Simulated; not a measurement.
# Dy2La4, r2SCAN: a self-consistent calculation at fixed positions

Program: an electronic-structure code (development build), plane waves with its own PAW datasets. The cell is a known structure type with other elements put in, at an estimated volume. It was generated, and needn't be a real material.

## Input

Lengths are in Å, energies in eV and positions fractional. Keys for the starting density, mixing and convergence are left out.

```yaml
crystal:
  lattice:
    - [0.0, 4.648035, 4.648035]
    - [4.648035, 0.0, 4.648035]
    - [4.648035, 4.648035, 0.0]
  atoms:
    - { symbol: Dy, position: [0.0, 0.0, 0.0] }
    - { symbol: Dy, position: [0.25, 0.25, 0.25] }
    - { symbol: La, position: [0.625, 0.625, 0.625] }
    - { symbol: La, position: [0.125, 0.625, 0.625] }
    - { symbol: La, position: [0.625, 0.625, 0.125] }
    - { symbol: La, position: [0.625, 0.125, 0.625] }
kpoints:
  mp_grid: { grid: [4, 4, 4], shift: [0.0, 0.0, 0.0] }
magnetization:
  spin_polarized: false
scf:
  occupations: { method: gaussian, width: 0.0267 }
  lower_state_search: "off"
hamiltonian:
  pseudopotentials: { kind: paw }
  xc: r2scan
basis:
  ecutwfc: 500
```

## Result

- Free energy: -46282.4558 eV per cell, -7713.7426 eV per atom (its zero depends on the PAW datasets)
- Energy extrapolated to zero smearing: -46282.4369 eV per cell
- Valence electrons: 84
- k-points at the start of the run: 8
- Spin: not polarised

Electrons near each atom are the smooth valence density's integral over a sphere (radii in Å: Dy 1.40, La 1.40). The spheres may overlap, only waves up to 11 Å⁻¹ are summed, and the values aren't ionic charges.

| Atom | Electrons |
|---|---|
| Dy 1 | 17.79 |
| Dy 2 | 17.79 |
| La 3 | 8.44 |
| La 4 | 8.44 |
| La 5 | 8.44 |
| La 6 | 8.44 |

Long-wave Fourier components of the smooth valence density, as its integral over the cell times exp(-iG·r), in electrons:

| h k l | d, Å | Re | Im |
|---|---|---|---|
| 1 1 1 | 5.367 | 5.83 | 5.83 |
| 0 0 1 | 5.367 | 5.83 | -5.83 |
| 0 1 0 | 5.367 | 5.83 | -5.83 |
| 1 0 0 | 5.367 | 5.83 | -5.83 |
| 1 1 2 | 3.287 | 27.0 | 0.00 |
| 1 -1 0 | 3.287 | 27.0 | 0.00 |
| 0 1 -1 | 3.287 | 27.0 | 0.00 |
| 1 0 -1 | 3.287 | 27.0 | 0.00 |
| 1 2 1 | 3.287 | 27.0 | 0.00 |
| 2 1 1 | 3.287 | 27.0 | 0.00 |
| 1 -1 1 | 2.803 | 16.9 | -16.9 |
| 1 -1 -1 | 2.803 | 16.9 | 16.9 |
| 0 1 2 | 2.803 | 16.9 | 16.9 |
| 0 2 1 | 2.803 | 16.9 | 16.9 |

A later search on this cell and these settings reached a state 202 meV per atom lower, so the state above isn't the ground state.
